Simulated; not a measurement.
# Cu4Si2Mg2S8O8W2Co2, PBE: a self-consistent calculation at fixed positions

Program: an electronic-structure code (development build), plane waves with its own PAW datasets. The cell is a stack of two films. It was generated, and needn't be a real material.

## Input

Lengths are in Å, energies in eV and positions fractional. Keys for the starting density, mixing and convergence are left out.

```yaml
crystal:
  lattice:
    - [5.577094, 0.044374, -0.079584]
    - [0.04223, 5.37286, -0.011514]
    - [-0.204253, -0.03105, 14.534211]
  atoms:
    - { symbol: Cu, position: [0.340454, 0.002083, 0.094242], spin: 1.0 }
    - { symbol: Cu, position: [0.963396, 0.472589, 0.088553], spin: 1.0 }
    - { symbol: Cu, position: [0.321183, 0.987852, 0.41517], spin: 1.0 }
    - { symbol: Cu, position: [0.964787, 0.482031, 0.430903], spin: 1.0 }
    - { symbol: Si, position: [0.478118, 0.489148, 0.59071] }
    - { symbol: Si, position: [0.832816, 0.00381, 0.256797] }
    - { symbol: Mg, position: [0.799389, 0.005821, 0.59295] }
    - { symbol: Mg, position: [0.485451, 0.492588, 0.26115] }
    - { symbol: S, position: [0.297435, 0.62321, 0.07441] }
    - { symbol: S, position: [0.977702, 0.122059, 0.106587] }
    - { symbol: S, position: [0.305697, 0.595695, 0.436397] }
    - { symbol: S, position: [0.999312, 0.119946, 0.408339] }
    - { symbol: S, position: [0.449505, 0.157581, 0.590058] }
    - { symbol: S, position: [0.835801, 0.668177, 0.254725] }
    - { symbol: S, position: [0.799363, 0.595185, 0.58434] }
    - { symbol: S, position: [0.506335, 0.099474, 0.253099] }
    - { symbol: O, position: [0.541124, 0.649975, 0.960794] }
    - { symbol: O, position: [0.243361, 0.13355, 0.96267] }
    - { symbol: O, position: [0.754243, 0.146183, 0.738714] }
    - { symbol: O, position: [0.036783, 0.650554, 0.737853] }
    - { symbol: W, position: [0.387561, 0.390826, 0.89937], spin: 1.0 }
    - { symbol: W, position: [0.911318, 0.408025, 0.803803], spin: 1.0 }
    - { symbol: O, position: [0.084715, 0.618524, 0.882133] }
    - { symbol: O, position: [0.701052, 0.180311, 0.874026] }
    - { symbol: O, position: [0.221693, 0.175328, 0.813974] }
    - { symbol: O, position: [0.581063, 0.625901, 0.813444] }
    - { symbol: Co, position: [0.401832, 0.877124, 0.754808], spin: 3.0 }
    - { symbol: Co, position: [0.891609, 0.911533, 0.94225], spin: 3.0 }
kpoints:
  mp_grid: { grid: [3, 4, 2], shift: [0.0, 0.0, 0.0] }
magnetization:
  spin_polarized: true
scf:
  occupations: { method: methfessel_paxton, width: 0.1375 }
hamiltonian:
  pseudopotentials: { kind: paw }
  xc: pbe
basis:
  ecutwfc: 420
```

## Result

- Free energy: -74384.9461 eV per cell, -2656.6052 eV per atom (its zero depends on the PAW datasets)
- Energy extrapolated to zero smearing: -74384.9489 eV per cell
- Valence electrons: 262
- k-points at the start of the run: 14
- Spin: collinear

Electrons near each atom are the smooth valence density's integral over a sphere (radii in Å: Cu 1.40, Si 1.40, Mg 1.40, S 1.32, O 0.95, W 1.40, Co 1.39). The spheres may overlap, only waves up to 11 Å⁻¹ are summed, and the values aren't ionic charges. The spin moments are the program's own, from other spheres that don't overlap.

| Atom | Electrons | Spin moment, μB |
|---|---|---|
| Cu 1 | 18.97 | 0.01 |
| Cu 2 | 19.15 | -0.01 |
| Cu 3 | 19.09 | -0.01 |
| Cu 4 | 19.20 | -0.04 |
| Si 5 | 4.52 | -0.04 |
| Si 6 | 4.64 | 0.00 |
| Mg 7 | 9.36 | 0.00 |
| Mg 8 | 9.35 | 0.00 |
| S 9 | 5.61 | -0.08 |
| S 10 | 5.84 | 0.02 |
| S 11 | 5.69 | -0.03 |
| S 12 | 5.98 | -0.01 |
| S 13 | 5.85 | -0.01 |
| S 14 | 5.82 | -0.01 |
| S 15 | 5.75 | -0.03 |
| S 16 | 5.82 | 0.00 |
| O 17 | 5.63 | -0.09 |
| O 18 | 5.69 | 0.02 |
| O 19 | 5.66 | 0.04 |
| O 20 | 5.70 | 0.01 |
| W 21 | 13.19 | -0.04 |
| W 22 | 13.40 | -0.02 |
| O 23 | 5.81 | 0.03 |
| O 24 | 5.73 | 0.07 |
| O 25 | 5.75 | 0.03 |
| O 26 | 5.69 | 0.06 |
| Co 27 | 16.26 | 2.04 |
| Co 28 | 16.06 | 2.15 |

Long-wave Fourier components of the smooth valence density, as its integral over the cell times exp(-iG·r), in electrons:

| h k l | d, Å | Re | Im |
|---|---|---|---|
| 0 0 1 | 14.530 | 30.8 | 16.2 |
| 0 0 2 | 7.265 | 13.7 | 31.4 |
| 1 0 0 | 5.575 | 10.7 | -14.7 |
| 0 1 0 | 5.372 | 3.69 | -1.36 |
| 1 0 -1 | 5.255 | 17.5 | -1.55 |
| 1 0 1 | 5.156 | -11.0 | -11.1 |
| 0 1 -1 | 5.045 | 2.20 | -4.70 |
| 0 1 1 | 5.032 | -4.38 | 3.44 |
| 0 0 3 | 4.843 | -19.3 | -41.6 |
| 1 0 -2 | 4.484 | 15.4 | -13.9 |
| 1 0 2 | 4.364 | 33.4 | -8.12 |
| 0 1 -2 | 4.328 | 2.42 | 7.91 |
| 0 1 2 | 4.311 | 5.97 | -12.9 |
| 1 1 0 | 3.899 | -32.3 | -27.8 |

This state isn't known to be the ground state.
